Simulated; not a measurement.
# Y2In2O6, PBE: a self-consistent calculation at fixed positions

Program: an electronic-structure code (development build), plane waves with its own PAW datasets. The cell is a known structure type with other elements put in, at an estimated volume. It was generated, and needn't be a real material.

## Input

Lengths are in Å, energies in eV and positions fractional. Keys for the starting density, mixing and convergence are left out.

```yaml
crystal:
  lattice:
    - [1.965703, 3.404694, 0.0]
    - [-1.965703, 3.404694, 0.0]
    - [0.0, 0.0, 11.238693]
  atoms:
    - { symbol: "Y", position: [0.0, 0.0, 0.0] }
    - { symbol: "Y", position: [0.0, 0.0, 0.5] }
    - { symbol: In, position: [0.3333, 0.3334, 0.25] }
    - { symbol: In, position: [0.6666, 0.6667, 0.75] }
    - { symbol: O, position: [0.0, 0.0, 0.25] }
    - { symbol: O, position: [0.0, 0.0, 0.75] }
    - { symbol: O, position: [0.3333, 0.3334, 0.077] }
    - { symbol: O, position: [0.6666, 0.6667, 0.577] }
    - { symbol: O, position: [0.3333, 0.3334, 0.423] }
    - { symbol: O, position: [0.6667, 0.6667, 0.923] }
kpoints:
  mp_grid: { grid: [5, 5, 2], shift: [0.0, 0.0, 0.5] }
magnetization:
  spin_polarized: false
scf:
  occupations: { method: fermi_dirac }
  lower_state_search: "off"
hamiltonian:
  pseudopotentials: { kind: paw }
  xc: pbe
basis:
  ecutwfc: 420
```

## Result

- Free energy: -22306.9830 eV per cell, -2230.6983 eV per atom (its zero depends on the PAW datasets)
- Energy extrapolated to zero smearing: -22306.9830 eV per cell
- Valence electrons: 84
- k-points at the start of the run: 25
- Spin: not polarised

Electrons near each atom are the smooth valence density's integral over a sphere (radii in Å: Y 1.40, In 1.40, O 0.95). The spheres may overlap, only waves up to 11 Å⁻¹ are summed, and the values aren't ionic charges.

| Atom | Electrons |
|---|---|
| Y 1 | 8.72 |
| Y 2 | 8.72 |
| In 3 | 11.88 |
| In 4 | 11.88 |
| O 5 | 5.61 |
| O 6 | 5.61 |
| O 7 | 5.73 |
| O 8 | 5.73 |
| O 9 | 5.73 |
| O 10 | 5.73 |

Long-wave Fourier components of the smooth valence density, as the integral over the cell of the density times exp(-iG·r), in electrons:

| h k l | d, Å | Re | Im |
|---|---|---|---|
| 0 0 2 | 5.619 | -3.01 | 0.00 |
| 0 1 0 | 3.405 | 3.62 | 0.01 |
| 1 0 0 | 3.405 | 3.62 | 0.00 |
| 1 1 0 | 3.405 | 3.62 | 0.00 |
| 0 1 1 | 3.259 | -21.7 | 0.01 |
| 0 1 -1 | 3.259 | 21.7 | -0.01 |
| 1 0 1 | 3.259 | -21.7 | 0.00 |
| 1 0 -1 | 3.259 | 21.7 | 0.01 |
| 1 1 1 | 3.259 | 21.7 | 0.00 |
| 1 1 -1 | 3.259 | -21.7 | 0.00 |
| 0 1 2 | 2.912 | 3.42 | 0.00 |
| 0 1 -2 | 2.912 | 3.42 | 0.00 |
| 1 0 2 | 2.912 | 3.42 | 0.00 |
| 1 0 -2 | 2.912 | 3.42 | 0.00 |

This state isn't known to be the ground state.
